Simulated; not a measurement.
# Be3Se3, r2SCAN: a self-consistent calculation at fixed positions

Program: an electronic-structure code (development build), plane waves with its own PAW datasets. The cell is a slab in vacuum. It was generated, and needn't be a real material.

## Input

Lengths are in Å, energies in eV and positions fractional. Keys for the starting density, mixing and convergence are left out.

```yaml
crystal:
  lattice:
    - [3.656851, 0.0, 0.0]
    - [1.826173, 3.192686, 0.0]
    - [0.0, 0.0, 23.77995887]
  atoms:
    - { symbol: Be, position: [0.122176, 0.084788, 0.35744385] }
    - { symbol: Be, position: [0.453701, 0.515114, 0.49282036] }
    - { symbol: Be, position: [0.830666, 0.74343, 0.61063154] }
    - { symbol: Se, position: [0.464212, 0.409443, 0.39740764] }
    - { symbol: Se, position: [0.753051, 0.853513, 0.52129562] }
    - { symbol: Se, position: [0.104869, 0.161044, 0.64255615] }
kpoints:
  mp_grid: { grid: [6, 6, 1], shift: [0.0, 0.5, 0.0] }
magnetization:
  spin_polarized: false
scf:
  occupations: { method: fermi_dirac, width: 0.0835 }
  lower_state_search: "off"
hamiltonian:
  pseudopotentials: { kind: paw }
  xc: r2scan
efield:
  axis: 3
  dipole_correction: true
  amplitude: 0.164
basis:
  ecutwfc: 500
```

## Result

- Free energy: -16716.9299 eV per cell, -2786.1550 eV per atom (its zero depends on the PAW datasets)
- Energy extrapolated to zero smearing: -16716.9101 eV per cell
- Valence electrons: 54
- k-points at the start of the run: 18
- Spin: not polarised

Electrons near each atom are the smooth valence density's integral over a sphere (radii in Å: Be 1.31, Se 1.40). The spheres may overlap, only waves up to 11 Å⁻¹ are summed, and the values aren't ionic charges.

| Atom | Electrons |
|---|---|
| Be 1 | 1.57 |
| Be 2 | 2.07 |
| Be 3 | 2.24 |
| Se 4 | 15.17 |
| Se 5 | 15.31 |
| Se 6 | 15.13 |

Long-wave Fourier components of the smooth valence density, as its integral over the cell times exp(-iG·r), in electrons:

| h k l | d, Å | Re | Im |
|---|---|---|---|
| 0 0 1 | 23.780 | -43.0 | 4.65 |
| 0 0 2 | 11.890 | 17.6 | -4.24 |
| 0 0 3 | 7.927 | 5.64 | -1.09 |
| 0 0 4 | 5.945 | -13.9 | 5.67 |
| 0 0 5 | 4.756 | 6.34 | -3.21 |
| 0 0 6 | 3.963 | 7.95 | -7.24 |
| 0 0 7 | 3.397 | -17.9 | 19.9 |
| 0 1 0 | 3.193 | 3.11 | -6.30 |
| 1 0 0 | 3.174 | -1.75 | 1.89 |
| 1 1 0 | 3.172 | -1.93 | 3.72 |
| 0 1 1 | 3.164 | -0.49 | 12.6 |
| 0 1 -1 | 3.164 | -4.68 | -9.41 |
| 1 0 1 | 3.146 | 4.85 | 8.69 |
| 1 0 -1 | 3.146 | 1.25 | -18.4 |

This state isn't known to be the ground state.
